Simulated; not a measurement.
# V4C4O12, PBE +U: a self-consistent calculation at fixed positions

Program: an electronic-structure code (development build), plane waves with its own PAW datasets. The cell is a known structure type with other elements put in, at an estimated volume. It was generated, and needn't be a real material.

## Input

Lengths are in Å, energies in eV and positions fractional. Keys for the starting density, mixing and convergence are left out.

```yaml
crystal:
  lattice:
    - [2.34119957, 4.05507583, 0.0]
    - [7.02359671, -4.05507583, 0.0]
    - [-2.34119857, 1.35168896, 4.98696654]
  atoms:
    - { symbol: V, position: [0.0, 0.0, 0.0] }
    - { symbol: V, position: [0.5, 0.5, 0.0] }
    - { symbol: V, position: [0.0, 0.5, 0.5] }
    - { symbol: V, position: [0.5, 0.0, 0.5] }
    - { symbol: C, position: [0.0, 0.25, 0.75] }
    - { symbol: C, position: [0.5, 0.75, 0.75] }
    - { symbol: C, position: [0.0, 0.75, 0.25] }
    - { symbol: C, position: [0.5, 0.25, 0.25] }
    - { symbol: O, position: [0.2201, 0.75, 0.75] }
    - { symbol: O, position: [0.7201, 0.25, 0.75] }
    - { symbol: O, position: [0.13995, 0.38995, 0.75] }
    - { symbol: O, position: [0.63995, 0.88995, 0.75] }
    - { symbol: O, position: [0.13995, 0.11005, 0.75] }
    - { symbol: O, position: [0.63995, 0.61005, 0.75] }
    - { symbol: O, position: [0.2799, 0.75, 0.25] }
    - { symbol: O, position: [0.7799, 0.25, 0.25] }
    - { symbol: O, position: [0.36005, 0.11005, 0.25] }
    - { symbol: O, position: [0.86005, 0.61005, 0.25] }
    - { symbol: O, position: [0.36005, 0.38995, 0.25] }
    - { symbol: O, position: [0.86005, 0.88995, 0.25] }
kpoints:
  mp_grid: { grid: [4, 3, 4], shift: [0.5, 0.5, 0.5] }
magnetization:
  spin_polarized: true
scf:
  occupations: { method: fermi_dirac }
hamiltonian:
  pseudopotentials: { kind: paw }
  xc: pbe
  hubbard:
    projectors: all-electron-ortho-atomic
    sites: [{ species: V, l: d, u_eff: 3.48 }]
basis:
  ecutwfc: 420
```

## Result

- Free energy: -19458.6249 eV per cell, -972.9312 eV per atom (its zero depends on the PAW datasets)
- Energy extrapolated to zero smearing: -19458.6249 eV per cell
- Valence electrons: 140
- k-points at the start of the run: 24 (the crystal's symmetry wasn't imposed)
- Spin: collinear
- Total spin moment of the cell: about 0.0 μB

Electrons near each atom are the smooth valence density's integral over a sphere (radii in Å: V 1.40, C 1.06, O 0.95). The spheres may overlap, only waves up to 11 Å⁻¹ are summed, and the values aren't ionic charges. The spin moments are the program's own, from other spheres that don't overlap.

| Atom | Electrons | Spin moment, μB |
|---|---|---|
| V 1 | 12.34 | -2.23 |
| V 2 | 12.34 | 2.23 |
| V 3 | 12.34 | -2.23 |
| V 4 | 12.34 | 2.23 |
| C 5 | 5.68 | 0.01 |
| C 6 | 5.68 | -0.01 |
| C 7 | 5.68 | 0.01 |
| C 8 | 5.68 | -0.01 |
| O 9 | 5.98 | 0.01 |
| O 10 | 5.98 | -0.01 |
| O 11 | 5.98 | 0.00 |
| O 12 | 5.98 | 0.00 |
| O 13 | 5.98 | 0.00 |
| O 14 | 5.98 | 0.00 |
| O 15 | 5.98 | -0.01 |
| O 16 | 5.98 | 0.01 |
| O 17 | 5.98 | 0.00 |
| O 18 | 5.98 | 0.00 |
| O 19 | 5.98 | 0.00 |
| O 20 | 5.98 | 0.00 |

Long-wave Fourier components of the smooth valence density, as its integral over the cell times exp(-iG·r), in electrons:

| h k l | d, Å | Re | Im |
|---|---|---|---|
| 1 1 -1 | 3.565 | 15.5 | 0.00 |
| 0 2 0 | 3.565 | 15.5 | 0.00 |
| 1 -1 1 | 3.565 | 15.5 | 0.00 |
| 1 -1 -1 | 2.749 | 49.2 | 0.00 |
| 1 1 1 | 2.749 | 49.2 | 0.00 |
| 0 2 -2 | 2.749 | 49.2 | 0.00 |
| 0 0 2 | 2.494 | -23.9 | 0.00 |
| 2 0 0 | 2.341 | 14.1 | 0.00 |
| 1 3 -1 | 2.341 | 14.1 | 0.00 |
| 1 -3 1 | 2.341 | 14.1 | 0.00 |
| 2 0 -1 | 2.119 | -30.5 | 0.00 |
| 1 -3 0 | 2.119 | 30.5 | 0.00 |
| 1 3 0 | 2.119 | -30.5 | 0.00 |
| 1 3 -2 | 2.119 | 30.5 | 0.00 |

This state isn't known to be the ground state.
